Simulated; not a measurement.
# Se4Cu2Al2, PBE: a self-consistent calculation at fixed positions

Program: an electronic-structure code (development build), plane waves with its own PAW datasets. The cell is a known structure type with other elements put in, then strained and with its atoms displaced. It was generated, and needn't be a real material.

## Input

Lengths are in Å, energies in eV and positions fractional. Keys for the starting density, mixing and convergence are left out.

```yaml
crystal:
  lattice:
    - [0.009569, 5.450027, -0.032384]
    - [5.38184, 0.009569, 0.01414]
    - [2.68174, 2.761781, -5.35512]
  atoms:
    - { symbol: Se, position: [0.3766, 0.316971, 0.791765] }
    - { symbol: Se, position: [0.643753, 0.100611, 0.266886] }
    - { symbol: Se, position: [0.840579, 0.836984, 0.789832] }
    - { symbol: Se, position: [0.146977, 0.651868, 0.225654] }
    - { symbol: Cu, position: [0.969094, 0.983346, 0.979414] }
    - { symbol: Cu, position: [0.76705, 0.301407, 0.459013] }
    - { symbol: Al, position: [0.525735, 0.449934, 0.008079] }
    - { symbol: Al, position: [0.230377, 0.773369, 0.49992] }
kpoints:
  mp_grid: { grid: [4, 4, 4], shift: [0.0, 0.0, 0.5] }
magnetization:
  spin_polarized: false
scf:
  occupations: { method: fermi_dirac }
  lower_state_search: "off"
hamiltonian:
  pseudopotentials: { kind: paw }
  xc: pbe
basis:
  ecutwfc: 420
```

## Result

- Free energy: -36204.5153 eV per cell, -4525.5644 eV per atom (its zero depends on the PAW datasets)
- Energy extrapolated to zero smearing: -36204.5153 eV per cell
- Valence electrons: 108
- k-points at the start of the run: 32
- Spin: not polarised

Electrons near each atom are the smooth valence density's integral over a sphere (radii in Å: Se 1.40, Cu 1.40, Al 1.40). The spheres may overlap, only waves up to 11 Å⁻¹ are summed, and the values aren't ionic charges.

| Atom | Electrons |
|---|---|
| Se 1 | 15.27 |
| Se 2 | 15.46 |
| Se 3 | 15.64 |
| Se 4 | 15.30 |
| Cu 5 | 19.19 |
| Cu 6 | 18.80 |
| Al 7 | 2.67 |
| Al 8 | 2.26 |

Long-wave Fourier components of the smooth valence density, as the integral over the cell of the density times exp(-iG·r), in electrons:

| h k l | d, Å | Re | Im |
|---|---|---|---|
| 0 0 1 | 5.346 | 8.18 | -2.90 |
| 1 0 1 | 4.879 | 16.4 | -14.0 |
| 1 0 0 | 4.832 | 14.5 | 20.7 |
| 0 1 0 | 4.817 | 14.8 | -11.0 |
| 0 1 1 | 4.797 | 17.6 | 19.5 |
| 1 1 1 | 3.836 | -1.09 | 3.05 |
| 1 -1 0 | 3.822 | -0.16 | -4.62 |
| 1 -1 1 | 3.127 | 40.5 | 51.2 |
| 1 1 2 | 3.124 | 24.0 | -35.3 |
| 1 1 0 | 3.110 | 22.8 | 40.6 |
| 1 -1 -1 | 3.092 | 28.6 | -45.3 |
| 1 0 2 | 2.999 | 3.91 | 13.5 |
| 0 1 -1 | 2.979 | 17.5 | 14.3 |
| 1 0 -1 | 2.966 | 11.6 | -12.5 |

This state isn't known to be the ground state.
